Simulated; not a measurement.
# NdCuMn3, PBE: a self-consistent calculation at fixed positions

Program: an electronic-structure code (development build), plane waves with its own PAW datasets. The cell is a known structure type with other elements put in, at an estimated volume. It was generated, and needn't be a real material.

## Input

Lengths are in Å, energies in eV and positions fractional. Keys for the starting density, mixing and convergence are left out.

```yaml
crystal:
  lattice:
    - [0.0, 4.02053197, 0.0]
    - [4.02053197, 0.0, 0.0]
    - [2.01026649, 2.01026649, -4.97826025]
  atoms:
    - { symbol: Nd, position: [0.5691, 0.5691, 0.8618], spin: 3.0 }
    - { symbol: Cu, position: [0.1845, 0.1845, 0.631], spin: -1.0 }
    - { symbol: Mn, position: [0.9572, 0.9572, 0.0856], spin: 4.5 }
    - { symbol: Mn, position: [0.8195, 0.3195, 0.361], spin: -4.5 }
    - { symbol: Mn, position: [0.3195, 0.8195, 0.361], spin: 4.5 }
kpoints:
  mp_grid: { grid: [5, 5, 4], shift: [0.5, 0.5, 0.5] }
magnetization:
  spin_polarized: true
scf:
  occupations: { method: fermi_dirac }
hamiltonian:
  pseudopotentials: { kind: paw }
  xc: pbe
basis:
  ecutwfc: 420
```

## Result

- Free energy: -25651.3940 eV per cell, -5130.2788 eV per atom (its zero depends on the PAW datasets)
- Energy extrapolated to zero smearing: -25651.2473 eV per cell
- Valence electrons: 78
- k-points at the start of the run: 50
- Spin: collinear
- Total spin moment of the cell: about 0.2 μB

Electrons near each atom are the smooth valence density's integral over a sphere (radii in Å: Nd 1.40, Cu 1.40, Mn 1.40). The spheres may overlap, only waves up to 11 Å⁻¹ are summed, and the values aren't ionic charges. The spin moments are the program's own, from other spheres that don't overlap.

| Atom | Electrons | Spin moment, μB |
|---|---|---|
| Nd 1 | 11.62 | 3.21 |
| Cu 2 | 18.99 | -0.07 |
| Mn 3 | 14.75 | 2.23 |
| Mn 4 | 14.55 | -2.65 |
| Mn 5 | 14.55 | -2.65 |

Long-wave Fourier components of the smooth valence density, as its integral over the cell times exp(-iG·r), in electrons:

| h k l | d, Å | Re | Im |
|---|---|---|---|
| 0 0 1 | 4.978 | -10.5 | -6.11 |
| 0 1 0 | 3.728 | 10.0 | -7.91 |
| 0 1 1 | 3.728 | 10.0 | 7.91 |
| 1 0 0 | 3.728 | 10.0 | -7.91 |
| 1 0 1 | 3.728 | 10.0 | 7.91 |
| 1 1 1 | 2.843 | 10.3 | 0.00 |
| 1 -1 0 | 2.843 | 10.3 | 0.00 |
| 0 1 2 | 2.559 | -7.62 | -16.2 |
| 0 1 -1 | 2.559 | -7.62 | 16.2 |
| 1 0 2 | 2.559 | -7.61 | -16.2 |
| 1 0 -1 | 2.559 | -7.61 | 16.2 |
| 0 0 2 | 2.489 | -0.84 | 1.68 |
| 1 1 0 | 2.469 | 13.6 | -22.6 |
| 1 1 2 | 2.469 | 13.6 | 22.6 |

This state isn't known to be the ground state. An open f shell has many self-consistent states, and a run often ends in a higher one.
